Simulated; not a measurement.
# SrVHSi, a composed functional: a self-consistent calculation at fixed positions

Program: an electronic-structure code (development build), plane waves with its own PAW datasets. The cell is a known structure type with other elements put in, at an estimated volume. It was generated, and needn't be a real material.

## Input

Lengths are in Å, energies in eV and positions fractional. Keys for the starting density, mixing and convergence are left out.

```yaml
crystal:
  lattice:
    - [2.023852, 3.505413, 0.0]
    - [-2.023852, 3.505413, 0.0]
    - [0.0, 0.0, 4.834803]
  atoms:
    - { symbol: Sr, position: [0.0, 0.0, 0.0] }
    - { symbol: V, position: [0.6667, 0.6666, 0.5494], spin: 2.0 }
    - { symbol: H, position: [0.6667, 0.6666, 0.9031] }
    - { symbol: Si, position: [0.3333, 0.3334, 0.4444] }
kpoints:
  mp_grid: { grid: [3, 3, 2], shift: [0, 0, 0] }
magnetization:
  spin_polarized: true
scf:
  occupations: { method: methfessel_paxton, width: 0.0375 }
hamiltonian:
  pseudopotentials: { kind: paw }
  xc:
    exchange: pbe
    correlation: pbe
    exx: [{ coeff: 0.306, omega: 0.454 }, { coeff: 0.094 }]
basis:
  ecutwfc: 420
```

## Result

The hybrid ran on the mesh above. Its free energy and density were then corrected to a 5×5×4 mesh, by adding the change that a PBE run showed between the two meshes.

- Free energy: -7111.3710 eV per cell, -1777.8428 eV per atom (its zero depends on the PAW datasets)
- Valence electrons: 28
- k-points at the start of the run: 8
- Spin: collinear
- Total spin moment of the cell: about 2.0 μB

Electrons near each atom are the smooth valence density's integral over a sphere (radii in Å: Sr 1.40, V 1.40, H 0.66, Si 1.40). The spheres may overlap, only waves up to 11 Å⁻¹ are summed, and the values aren't ionic charges. The spin moments are the program's own, from other spheres that don't overlap.

| Atom | Electrons | Spin moment, μB |
|---|---|---|
| Sr 1 | 8.11 | 0.00 |
| V 2 | 12.33 | 1.37 |
| H 3 | 0.73 | -0.01 |
| Si 4 | 3.62 | -0.15 |

Long-wave Fourier components of the smooth valence density, as its integral over the cell times exp(-iG·r), in electrons:

| h k l | d, Å | Re | Im |
|---|---|---|---|
| 0 0 1 | 4.835 | -4.90 | 2.90 |
| 0 1 0 | 3.505 | -0.34 | 7.25 |
| 1 0 0 | 3.505 | -0.34 | 7.25 |
| 1 1 0 | 3.505 | -0.34 | -7.25 |
| 0 1 1 | 2.838 | 5.51 | -6.57 |
| 0 1 -1 | 2.838 | 11.0 | -3.95 |
| 1 0 1 | 2.838 | 5.50 | -6.57 |
| 1 0 -1 | 2.838 | 11.0 | -3.95 |
| 1 1 1 | 2.838 | 11.0 | 3.95 |
| 1 1 -1 | 2.838 | 5.50 | 6.57 |
| 0 0 2 | 2.417 | 9.66 | -3.08 |
| 1 -1 0 | 2.024 | 8.63 | 0.00 |
| 1 2 0 | 2.024 | 8.63 | 0.00 |
| 2 1 0 | 2.024 | 8.63 | 0.00 |

This state isn't known to be the ground state.
